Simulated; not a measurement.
# Pt8Gd2Ru2, a composed functional: a self-consistent calculation at fixed positions

Program: an electronic-structure code (development build), plane waves with its own PAW datasets. The cell is disordered. It was generated, and needn't be a real material.

## Input

Lengths are in Å, energies in eV and positions fractional. Keys for the starting density, mixing and convergence are left out.

```yaml
crystal:
  lattice:
    - [5.700101, -0.059866, -1.60676]
    - [0.237809, 6.211899, 0.32993]
    - [0.436638, 0.990778, 5.945338]
  atoms:
    - { symbol: Pt, position: [0.247998, 0.818613, 0.304702] }
    - { symbol: Pt, position: [0.973045, 0.849072, 0.883834] }
    - { symbol: Pt, position: [0.821129, 0.571487, 0.1487] }
    - { symbol: Pt, position: [0.504116, 0.494516, 0.354548] }
    - { symbol: Pt, position: [0.729471, 0.184458, 0.718928] }
    - { symbol: Pt, position: [0.38677, 0.122417, 0.47266] }
    - { symbol: Gd, position: [0.919533, 0.133081, 0.34186] }
    - { symbol: Pt, position: [0.657233, 0.56445, 0.740412] }
    - { symbol: Pt, position: [0.097206, 0.246062, 0.93228] }
    - { symbol: Gd, position: [0.444888, 0.860295, 0.920178] }
    - { symbol: Ru, position: [0.511793, 0.283227, 0.020608] }
    - { symbol: Ru, position: [0.954656, 0.677408, 0.52765] }
kpoints:
  mp_grid: { grid: [3, 3, 3], shift: [0.0, 0.5, 0.5] }
magnetization:
  spin_polarized: false
scf:
  occupations: { method: fermi_dirac, width: 0.0647 }
  lower_state_search: "off"
hamiltonian:
  pseudopotentials: { kind: paw }
  xc:
    exchange: { pbe: { weight: 1.0, kappa: 0.708, mu: 0.184 } }
    correlation: pbe
basis:
  ecutwfc: 420
```

## Result

- Free energy: -129975.2395 eV per cell, -10831.2700 eV per atom (its zero depends on the PAW datasets)
- Energy extrapolated to zero smearing: -129974.7708 eV per cell
- Valence electrons: 212
- k-points at the start of the run: 14
- Spin: not polarised

Electrons near each atom are the smooth valence density's integral over a sphere (radii in Å: Pt 1.40, Gd 1.40, Ru 1.40). The spheres may overlap, only waves up to 11 Å⁻¹ are summed, and the values aren't ionic charges.

| Atom | Electrons |
|---|---|
| Pt 1 | 17.32 |
| Pt 2 | 17.37 |
| Pt 3 | 17.50 |
| Pt 4 | 17.46 |
| Pt 5 | 17.72 |
| Pt 6 | 17.43 |
| Gd 7 | 16.15 |
| Pt 8 | 17.57 |
| Pt 9 | 17.15 |
| Gd 10 | 16.16 |
| Ru 11 | 15.39 |
| Ru 12 | 15.29 |

Long-wave Fourier components of the smooth valence density, as its integral over the cell times exp(-iG·r), in electrons:

| h k l | d, Å | Re | Im |
|---|---|---|---|
| 0 1 0 | 6.064 | 0.49 | -2.25 |
| 1 0 0 | 5.794 | -4.43 | 17.8 |
| 0 0 1 | 5.770 | 6.07 | 0.62 |
| 0 1 1 | 4.749 | 3.93 | 7.10 |
| 1 0 -1 | 4.590 | 23.4 | 2.06 |
| 1 1 0 | 4.317 | 17.8 | -15.1 |
| 1 -1 0 | 4.072 | 7.35 | -40.1 |
| 1 -1 -1 | 3.920 | 11.0 | 7.96 |
| 0 1 -1 | 3.776 | -2.32 | -8.88 |
| 1 0 1 | 3.722 | -16.6 | 1.69 |
| 1 1 1 | 3.467 | -14.3 | -20.6 |
| 1 1 -1 | 3.446 | -2.66 | -0.27 |
| 0 2 0 | 3.032 | -21.1 | -20.4 |
| 0 2 1 | 2.974 | -19.2 | 23.6 |

This state isn't known to be the ground state.
